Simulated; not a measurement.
# SeNi, PBE0: a self-consistent calculation at fixed positions

Program: an electronic-structure code (development build), plane waves with its own PAW datasets. The cell is a known structure type with other elements put in, at an estimated volume. It was generated, and needn't be a real material.

## Input

Lengths are in Å, energies in eV and positions fractional. Keys for the starting density, mixing and convergence are left out.

```yaml
crystal:
  lattice:
    - [0.0, 2.561661, 2.561661]
    - [2.561661, 0.0, 2.561661]
    - [2.561661, 2.561661, 0.0]
  atoms:
    - { symbol: Se, position: [0.5, 0.5, 0.5] }
    - { symbol: Ni, position: [0.0, 0.0, 0.0] }
kpoints:
  mp_grid: { grid: [4, 4, 4], shift: [0, 0, 0] }
magnetization:
  spin_polarized: false
scf:
  occupations: { method: fermi_dirac }
hamiltonian:
  pseudopotentials: { kind: paw }
  xc: pbe0
basis:
  ecutwfc: 420
```

## Result

The hybrid ran on the mesh above. Its free energy and density were then corrected to a 6×6×6 mesh, by adding the change that a PBE run showed between the two meshes.

- Free energy: -11308.2636 eV per cell, -5654.1318 eV per atom (its zero depends on the PAW datasets)
- Valence electrons: 34
- k-points at the start of the run: 8
- Spin: not polarised

Electrons near each atom are the smooth valence density's integral over a sphere (radii in Å: Se 1.40, Ni 1.38). The spheres may overlap, only waves up to 11 Å⁻¹ are summed, and the values aren't ionic charges.

| Atom | Electrons |
|---|---|
| Se 1 | 15.05 |
| Ni 2 | 17.52 |

Long-wave Fourier components of the smooth valence density, as the integral over the cell of the density times exp(-iG·r), in electrons:

| h k l | d, Å | Re | Im |
|---|---|---|---|
| 0 0 1 | 2.958 | 2.81 | 0.00 |
| 0 1 0 | 2.958 | 2.81 | 0.00 |
| 1 0 0 | 2.958 | 2.81 | 0.00 |
| 1 1 1 | 2.958 | 2.81 | 0.00 |
| 0 1 1 | 2.562 | 22.2 | 0.00 |
| 1 0 1 | 2.562 | 22.2 | 0.00 |
| 1 1 0 | 2.562 | 22.2 | 0.00 |
| 0 1 -1 | 1.811 | 16.7 | 0.00 |
| 1 0 -1 | 1.811 | 16.7 | 0.00 |
| 1 1 2 | 1.811 | 16.7 | 0.00 |
| 1 2 1 | 1.811 | 16.7 | 0.00 |
| 1 -1 0 | 1.811 | 16.7 | 0.00 |
| 2 1 1 | 1.811 | 16.7 | 0.00 |
| 0 1 2 | 1.545 | 2.36 | 0.00 |

This state isn't known to be the ground state. Spin polarisation was switched off, and a magnetic state may lie much lower.
